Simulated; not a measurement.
# B4F8, r2SCAN: a self-consistent calculation at fixed positions

Program: an electronic-structure code (development build), plane waves with its own PAW datasets. The cell is a known structure type with other elements put in, at an estimated volume, with no exact symmetry. It was generated, and needn't be a real material.

## Input

Lengths are in Å, energies in eV and positions fractional. Keys for the starting density, mixing and convergence are left out.

```yaml
crystal:
  lattice:
    - [5.49768598, 0.03640455, 0.07725336]
    - [0.04333201, 6.35219839, -0.08847446]
    - [-0.98041664, -0.07076872, 4.77086614]
  atoms:
    - { symbol: B, position: [0.610301, 0.067761, 0.478955] }
    - { symbol: B, position: [0.875627, 0.564755, 0.021947] }
    - { symbol: B, position: [0.375507, 0.91983, 0.501078] }
    - { symbol: B, position: [0.110625, 0.430599, 0.994069] }
    - { symbol: F, position: [0.735255, 0.181868, 0.688473] }
    - { symbol: F, position: [0.789804, 0.72564, 0.817481] }
    - { symbol: F, position: [0.277436, 0.796461, 0.328057] }
    - { symbol: F, position: [0.215569, 0.295743, 0.178875] }
    - { symbol: F, position: [0.736399, 0.019687, 0.312229] }
    - { symbol: F, position: [0.733088, 0.531292, 0.194423] }
    - { symbol: F, position: [0.270541, 0.967996, 0.716754] }
    - { symbol: F, position: [0.22205, 0.470149, 0.75491] }
kpoints:
  mp_grid: { grid: [4, 3, 4], shift: [0.5, 0.0, 0.0] }
magnetization:
  spin_polarized: false
scf:
  occupations: { method: fermi_dirac }
  lower_state_search: "off"
hamiltonian:
  pseudopotentials: { kind: paw }
  xc: r2scan
basis:
  ecutwfc: 500
```

## Result

- Free energy: -7109.1512 eV per cell, -592.4293 eV per atom (its zero depends on the PAW datasets)
- Energy extrapolated to zero smearing: -7109.1512 eV per cell
- Valence electrons: 68
- k-points at the start of the run: 24
- Spin: not polarised

Electrons near each atom are the smooth valence density's integral over a sphere (radii in Å: B 1.15, F 0.96). The spheres may overlap, only waves up to 11 Å⁻¹ are summed, and the values aren't ionic charges.

| Atom | Electrons |
|---|---|
| B 1 | 6.22 |
| B 2 | 4.96 |
| B 3 | 6.26 |
| B 4 | 4.80 |
| F 5 | 6.88 |
| F 6 | 6.77 |
| F 7 | 6.98 |
| F 8 | 6.86 |
| F 9 | 6.98 |
| F 10 | 6.89 |
| F 11 | 6.88 |
| F 12 | 6.77 |

Long-wave Fourier components of the smooth valence density, as its integral over the cell times exp(-iG·r), in electrons:

| h k l | d, Å | Re | Im |
|---|---|---|---|
| 0 1 0 | 6.350 | 1.85 | 1.19 |
| 1 0 0 | 5.401 | 0.32 | 0.11 |
| 0 0 1 | 4.783 | -1.46 | 0.85 |
| 1 1 0 | 4.130 | -8.29 | 0.70 |
| 1 -1 0 | 4.098 | -7.18 | 2.25 |
| 1 0 -1 | 3.968 | 5.12 | -0.58 |
| 0 1 -1 | 3.872 | -14.4 | -1.75 |
| 0 1 1 | 3.771 | -14.4 | 0.92 |
| 1 1 -1 | 3.409 | -6.10 | -1.22 |
| 1 -1 -1 | 3.323 | 10.1 | -1.12 |
| 1 0 1 | 3.288 | 7.84 | 3.25 |
| 0 2 0 | 3.175 | 6.27 | 1.11 |
| 1 -1 1 | 2.937 | 12.9 | -4.28 |
| 1 1 1 | 2.903 | -14.7 | -3.11 |

This state isn't known to be the ground state.
